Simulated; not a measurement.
# NaBeH3RhHg2, PBE: a self-consistent calculation at fixed positions

Program: an electronic-structure code (development build), plane waves with its own PAW datasets. The cell is a stack of two films. It was generated, and needn't be a real material.

## Input

Lengths are in Å, energies in eV and positions fractional. Keys for the starting density, mixing and convergence are left out.

```yaml
crystal:
  lattice:
    - [3.214394, 0.03618, 0.066788]
    - [-0.052964, -4.599104, 0.027344]
    - [0.153224, -0.042852, 7.238614]
  atoms:
    - { symbol: Na, position: [0.140296, 0.459437, 0.087589] }
    - { symbol: Be, position: [0.633514, 0.957492, 0.074473] }
    - { symbol: H, position: [0.650083, 0.68746, 0.245738] }
    - { symbol: H, position: [0.643661, 0.20132, 0.25443] }
    - { symbol: H, position: [0.134861, 0.965032, 0.097412] }
    - { symbol: Rh, position: [0.938114, 0.097296, 0.540132] }
    - { symbol: Hg, position: [0.446355, 0.59487, 0.531888] }
    - { symbol: Hg, position: [0.452894, 0.101374, 0.835598] }
kpoints:
  mp_grid: { grid: [6, 4, 3], shift: [0.0, 0.0, 0.5] }
magnetization:
  spin_polarized: false
scf:
  occupations: { method: fermi_dirac }
  lower_state_search: "off"
hamiltonian:
  pseudopotentials: { kind: paw }
  xc: pbe
basis:
  ecutwfc: 420
```

## Result

- Free energy: -35653.0467 eV per cell, -4456.6308 eV per atom (its zero depends on the PAW datasets)
- Energy extrapolated to zero smearing: -35653.0040 eV per cell
- Valence electrons: 71
- k-points at the start of the run: 38
- Spin: not polarised

Electrons near each atom are the smooth valence density's integral over a sphere (radii in Å: Na 1.40, Be 1.31, H 0.66, Rh 1.40, Hg 1.40). The spheres may overlap, only waves up to 11 Å⁻¹ are summed, and the values aren't ionic charges.

| Atom | Electrons |
|---|---|
| Na 1 | 8.47 |
| Be 2 | 2.69 |
| H 3 | 0.61 |
| H 4 | 0.59 |
| H 5 | 0.66 |
| Rh 6 | 16.10 |
| Hg 7 | 18.61 |
| Hg 8 | 18.87 |

Long-wave Fourier components of the smooth valence density, as its integral over the cell times exp(-iG·r), in electrons:

| h k l | d, Å | Re | Im |
|---|---|---|---|
| 0 0 1 | 7.233 | -14.4 | 15.6 |
| 0 1 0 | 4.598 | 5.47 | -9.95 |
| 0 1 1 | 3.903 | 10.6 | 6.53 |
| 0 1 -1 | 3.858 | -3.47 | -20.1 |
| 0 0 2 | 3.617 | 19.5 | -6.91 |
| 1 0 0 | 3.212 | -11.1 | -7.97 |
| 1 0 1 | 2.982 | 0.65 | -17.6 |
| 1 0 -1 | 2.890 | -1.62 | 5.16 |
| 0 1 2 | 2.860 | -3.67 | 16.7 |
| 0 1 -2 | 2.825 | -13.3 | -9.19 |
| 1 -1 0 | 2.662 | 2.59 | 13.5 |
| 1 1 0 | 2.605 | 4.59 | 2.30 |
| 1 -1 1 | 2.521 | -9.89 | -17.2 |
| 1 1 1 | 2.484 | -27.5 | 7.40 |

This state isn't known to be the ground state.
